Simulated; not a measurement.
# Sc2Si2Au2, a composed functional: a self-consistent calculation at fixed positions

Program: an electronic-structure code (development build), plane waves with its own PAW datasets. The cell is a known structure type with other elements put in, at an estimated volume. It was generated, and needn't be a real material.

## Input

Lengths are in Å, energies in eV and positions fractional. Keys for the starting density, mixing and convergence are left out.

```yaml
crystal:
  lattice:
    - [2.118081, 3.668624, 0.0]
    - [-2.118081, 3.668624, 0.0]
    - [0.0, 0.0, 6.731332]
  atoms:
    - { symbol: Sc, position: [0.0, 0.0, 0.0012] }
    - { symbol: Sc, position: [0.0, 0.0, 0.5012] }
    - { symbol: Si, position: [0.3333, 0.3334, 0.298] }
    - { symbol: Si, position: [0.6666, 0.6667, 0.798] }
    - { symbol: Au, position: [0.3333, 0.3334, 0.7] }
    - { symbol: Au, position: [0.6666, 0.6667, 0.2] }
kpoints:
  mp_grid: { grid: [5, 5, 3], shift: [0.0, 0.0, 0.0] }
magnetization:
  spin_polarized: false
scf:
  occupations: { method: fermi_dirac }
  lower_state_search: "off"
hamiltonian:
  pseudopotentials: { kind: paw }
  xc: { exchange: r2scan, correlation: pbesol }
basis:
  ecutwfc: 500
```

## Result

- Free energy: -31930.0529 eV per cell, -5321.6755 eV per atom (its zero depends on the PAW datasets)
- Energy extrapolated to zero smearing: -31930.0373 eV per cell
- Valence electrons: 68
- k-points at the start of the run: 24
- Spin: not polarised

Electrons near each atom are the smooth valence density's integral over a sphere (radii in Å: Sc 1.40, Si 1.40, Au 1.40). The spheres may overlap, only waves up to 11 Å⁻¹ are summed, and the values aren't ionic charges.

| Atom | Electrons |
|---|---|
| Sc 1 | 9.57 |
| Sc 2 | 9.57 |
| Si 3 | 3.59 |
| Si 4 | 3.59 |
| Au 5 | 18.19 |
| Au 6 | 18.19 |

Long-wave Fourier components of the smooth valence density, as the integral over the cell of the density times exp(-iG·r), in electrons:

| h k l | d, Å | Re | Im |
|---|---|---|---|
| 1 1 0 | 3.669 | -0.72 | 0.00 |
| 0 1 0 | 3.669 | -0.73 | 0.00 |
| 1 0 0 | 3.669 | -0.73 | 0.00 |
| 0 0 2 | 3.366 | -9.40 | -13.6 |
| 1 1 1 | 3.221 | -18.3 | -7.40 |
| 1 1 -1 | 3.221 | 18.3 | -7.40 |
| 0 1 1 | 3.221 | 18.3 | 7.39 |
| 0 1 -1 | 3.221 | -18.3 | 7.40 |
| 1 0 1 | 3.221 | 18.3 | 7.40 |
| 1 0 -1 | 3.221 | -18.3 | 7.39 |
| 1 1 2 | 2.480 | 18.6 | 5.13 |
| 1 1 -2 | 2.480 | 18.6 | -5.13 |
| 0 1 2 | 2.480 | 18.6 | 5.13 |
| 0 1 -2 | 2.480 | 18.6 | -5.14 |

This state isn't known to be the ground state.
